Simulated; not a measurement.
# Te4Au2Cl2, r2SCAN: a self-consistent calculation at fixed positions

Program: an electronic-structure code (development build), plane waves with its own PAW datasets. The cell is a known structure type with other elements put in, at an estimated volume, with no exact symmetry. It was generated, and needn't be a real material.

## Input

Lengths are in Å, energies in eV and positions fractional. Keys for the starting density, mixing and convergence are left out.

```yaml
crystal:
  lattice:
    - [3.88428404, 0.0040273, 0.03315532]
    - [1.93619745, -5.79155423, 0.02964042]
    - [-0.0723566, 0.01931347, -8.64766962]
  atoms:
    - { symbol: Te, position: [0.688323, 0.759675, 0.943596] }
    - { symbol: Te, position: [0.410902, 0.209287, 0.445231] }
    - { symbol: Te, position: [0.391003, 0.199155, 0.053543] }
    - { symbol: Te, position: [0.539654, 0.800875, 0.574712] }
    - { symbol: Au, position: [0.050363, 0.819386, 0.737668] }
    - { symbol: Au, position: [0.893607, 0.185953, 0.242128] }
    - { symbol: Cl, position: [0.829111, 0.347867, 0.800045] }
    - { symbol: Cl, position: [0.214876, 0.651588, 0.276298] }
kpoints:
  mp_grid: { grid: [5, 3, 2], shift: [0.5, 0.0, 0.0] }
magnetization:
  spin_polarized: false
scf:
  occupations: { method: fermi_dirac, width: 0.0215 }
  lower_state_search: "off"
hamiltonian:
  pseudopotentials: { kind: paw }
  xc: r2scan
basis:
  ecutwfc: 500
```

## Result

- Free energy: -56473.2386 eV per cell, -7059.1548 eV per atom (its zero depends on the PAW datasets)
- Energy extrapolated to zero smearing: -56473.2386 eV per cell
- Valence electrons: 116
- k-points at the start of the run: 16
- Spin: not polarised

Electrons near each atom are the smooth valence density's integral over a sphere (radii in Å: Te 1.40, Au 1.40, Cl 1.28). The spheres may overlap, only waves up to 11 Å⁻¹ are summed, and the values aren't ionic charges.

| Atom | Electrons |
|---|---|
| Te 1 | 14.23 |
| Te 2 | 14.20 |
| Te 3 | 14.23 |
| Te 4 | 14.43 |
| Au 5 | 18.38 |
| Au 6 | 18.13 |
| Cl 7 | 6.24 |
| Cl 8 | 6.19 |

Long-wave Fourier components of the smooth valence density, as its integral over the cell times exp(-iG·r), in electrons:

| h k l | d, Å | Re | Im |
|---|---|---|---|
| 0 0 1 | 8.647 | 1.15 | 1.63 |
| 0 1 0 | 5.793 | 19.2 | 0.18 |
| 0 1 -1 | 4.823 | 34.7 | -2.86 |
| 0 1 1 | 4.803 | -40.0 | -2.31 |
| 0 0 2 | 4.323 | -3.66 | -0.88 |
| 1 0 0 | 3.685 | -5.64 | 3.86 |
| 1 1 0 | 3.680 | -7.10 | 3.39 |
| 0 1 -2 | 3.472 | -2.25 | 4.15 |
| 0 1 2 | 3.457 | 3.68 | -8.16 |
| 1 0 -1 | 3.408 | 9.71 | 5.35 |
| 1 1 -1 | 3.408 | -5.47 | 4.57 |
| 1 0 1 | 3.372 | 2.12 | 10.8 |
| 1 1 1 | 3.365 | -5.09 | -3.44 |
| 0 2 0 | 2.897 | -48.9 | -2.82 |

This state isn't known to be the ground state.
